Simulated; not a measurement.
# O6Sr2Co2, PBE +U: a self-consistent calculation at fixed positions

Program: an electronic-structure code (development build), plane waves with its own PAW datasets. The cell is a known structure type with other elements put in, then strained and with its atoms displaced. It was generated, and needn't be a real material.

## Input

Lengths are in Å, energies in eV and positions fractional. Keys for the starting density, mixing and convergence are left out.

```yaml
crystal:
  lattice:
    - [2.775747, 4.669251, 0.069058]
    - [-2.763297, 4.662063, 0.063941]
    - [0.004413, 0.06621, 4.639216]
  atoms:
    - { symbol: O, position: [0.84013, 0.841058, 0.266588] }
    - { symbol: O, position: [0.1724, 0.658406, 0.750826] }
    - { symbol: O, position: [0.318928, 0.835921, 0.252505] }
    - { symbol: O, position: [0.167944, 0.166118, 0.750016] }
    - { symbol: O, position: [0.834016, 0.33281, 0.242224] }
    - { symbol: O, position: [0.665025, 0.162415, 0.752217] }
    - { symbol: Sr, position: [0.329644, 0.339354, 0.263784] }
    - { symbol: Sr, position: [0.671408, 0.685207, 0.739073] }
    - { symbol: Co, position: [0.012638, 0.980971, 0.984533] }
    - { symbol: Co, position: [0.992248, 0.013633, 0.488146] }
kpoints:
  mp_grid: { grid: [4, 4, 4], shift: [0.0, 0.0, 0.0] }
magnetization:
  spin_polarized: true
scf:
  occupations: { method: fermi_dirac }
hamiltonian:
  pseudopotentials: { kind: paw }
  xc: pbe
  hubbard:
    projectors: all-electron-ortho-atomic
    sites:
      - { species: Co, l: d, u_eff: 2.58 }
      - { species: O, l: p, u_eff: 5.65 }
basis:
  ecutwfc: 420
```

## Result

- Free energy: -20731.1171 eV per cell, -2073.1117 eV per atom (its zero depends on the PAW datasets)
- Energy extrapolated to zero smearing: -20731.1167 eV per cell
- Valence electrons: 90
- k-points at the start of the run: 36
- Spin: collinear
- Total spin moment of the cell: about 0.0 μB

Electrons near each atom are the smooth valence density's integral over a sphere (radii in Å: O 0.95, Sr 1.40, Co 1.39). The spheres may overlap, only waves up to 11 Å⁻¹ are summed, and the values aren't ionic charges. The spin moments are the program's own, from other spheres that don't overlap.

| Atom | Electrons | Spin moment, μB |
|---|---|---|
| O 1 | 5.70 | 0.14 |
| O 2 | 5.65 | -0.19 |
| O 3 | 5.67 | 0.18 |
| O 4 | 5.66 | -0.17 |
| O 5 | 5.64 | 0.20 |
| O 6 | 5.63 | -0.27 |
| Sr 7 | 7.98 | -0.01 |
| Sr 8 | 7.98 | 0.00 |
| Co 9 | 17.67 | 1.46 |
| Co 10 | 17.80 | -1.35 |

Long-wave Fourier components of the smooth valence density, as the integral over the cell of the density times exp(-iG·r), in electrons:

| h k l | d, Å | Re | Im |
|---|---|---|---|
| 1 0 0 | 4.768 | 28.4 | -0.94 |
| 0 1 0 | 4.757 | 28.3 | 0.74 |
| 1 1 0 | 4.664 | 27.3 | 1.25 |
| 0 0 1 | 4.638 | -1.37 | 0.37 |
| 1 0 1 | 3.352 | -0.75 | -2.19 |
| 0 1 1 | 3.343 | -1.33 | 2.56 |
| 1 1 1 | 3.337 | 1.23 | -0.92 |
| 0 1 -1 | 3.300 | 1.08 | 1.27 |
| 1 0 -1 | 3.298 | 1.04 | -1.27 |
| 1 1 -1 | 3.243 | 0.36 | 1.72 |
| 1 -1 0 | 2.769 | 23.1 | -0.13 |
| 2 1 0 | 2.715 | 23.0 | -1.38 |
| 1 2 0 | 2.708 | 22.6 | -0.04 |
| 2 0 0 | 2.384 | 6.15 | -0.73 |

This state isn't known to be the ground state.
